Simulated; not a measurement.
# InGa3, a composed functional: a self-consistent calculation at fixed positions

Program: an electronic-structure code (development build), plane waves with its own PAW datasets. The cell is a known structure type with other elements put in, then strained and with its atoms displaced. It was generated, and needn't be a real material.

## Input

Lengths are in Å, energies in eV and positions fractional. Keys for the starting density, mixing and convergence are left out.

```yaml
crystal:
  lattice:
    - [4.240293, -0.015122, 0.00278]
    - [-0.015122, 4.260162, 0.047644]
    - [0.00278, 0.047644, 4.244526]
  atoms:
    - { symbol: In, position: [0.086689, 0.052923, 0.011464] }
    - { symbol: Ga, position: [0.093608, 0.469477, 0.461213] }
    - { symbol: Ga, position: [0.485672, 0.992762, 0.553894] }
    - { symbol: Ga, position: [0.515853, 0.490478, 0.994497] }
kpoints:
  mp_grid: { grid: [4, 4, 4], shift: [0.0, 0.0, 0.5] }
magnetization:
  spin_polarized: false
scf:
  occupations: { method: methfessel_paxton, width: 0.2323 }
  lower_state_search: "off"
hamiltonian:
  pseudopotentials: { kind: paw }
  xc: { exchange: { slater: 0.46, rpw86: 0.54 }, correlation: lyp }
basis:
  ecutwfc: 420
```

## Result

- Free energy: -16774.8225 eV per cell, -4193.7056 eV per atom (its zero depends on the PAW datasets)
- Energy extrapolated to zero smearing: -16774.8224 eV per cell
- Valence electrons: 52
- k-points at the start of the run: 32
- Spin: not polarised

Electrons near each atom are the smooth valence density's integral over a sphere (radii in Å: In 1.40, Ga 1.40). The spheres may overlap, only waves up to 11 Å⁻¹ are summed, and the values aren't ionic charges.

| Atom | Electrons |
|---|---|
| In 1 | 11.68 |
| Ga 2 | 12.07 |
| Ga 3 | 12.05 |
| Ga 4 | 12.04 |

Long-wave Fourier components of the smooth valence density, as its integral over the cell times exp(-iG·r), in electrons:

| h k l | d, Å | Re | Im |
|---|---|---|---|
| 0 1 0 | 4.259 | -1.32 | -5.32 |
| 0 0 1 | 4.244 | -0.12 | 0.64 |
| 1 0 0 | 4.240 | -4.07 | -10.8 |
| 0 1 1 | 3.041 | -2.56 | 2.64 |
| 1 -1 0 | 3.016 | 0.82 | 2.96 |
| 1 0 1 | 3.002 | -2.65 | -2.95 |
| 1 0 -1 | 2.997 | -0.14 | 8.27 |
| 1 1 0 | 2.994 | -3.47 | -3.88 |
| 0 1 -1 | 2.973 | -1.15 | -6.02 |
| 1 -1 -1 | 2.476 | 25.8 | -6.30 |
| 1 1 1 | 2.466 | 27.5 | -7.92 |
| 1 -1 1 | 2.441 | 28.4 | -9.12 |
| 1 1 -1 | 2.428 | 25.6 | -6.09 |
| 0 2 0 | 2.130 | 25.2 | 1.06 |

This state isn't known to be the ground state.
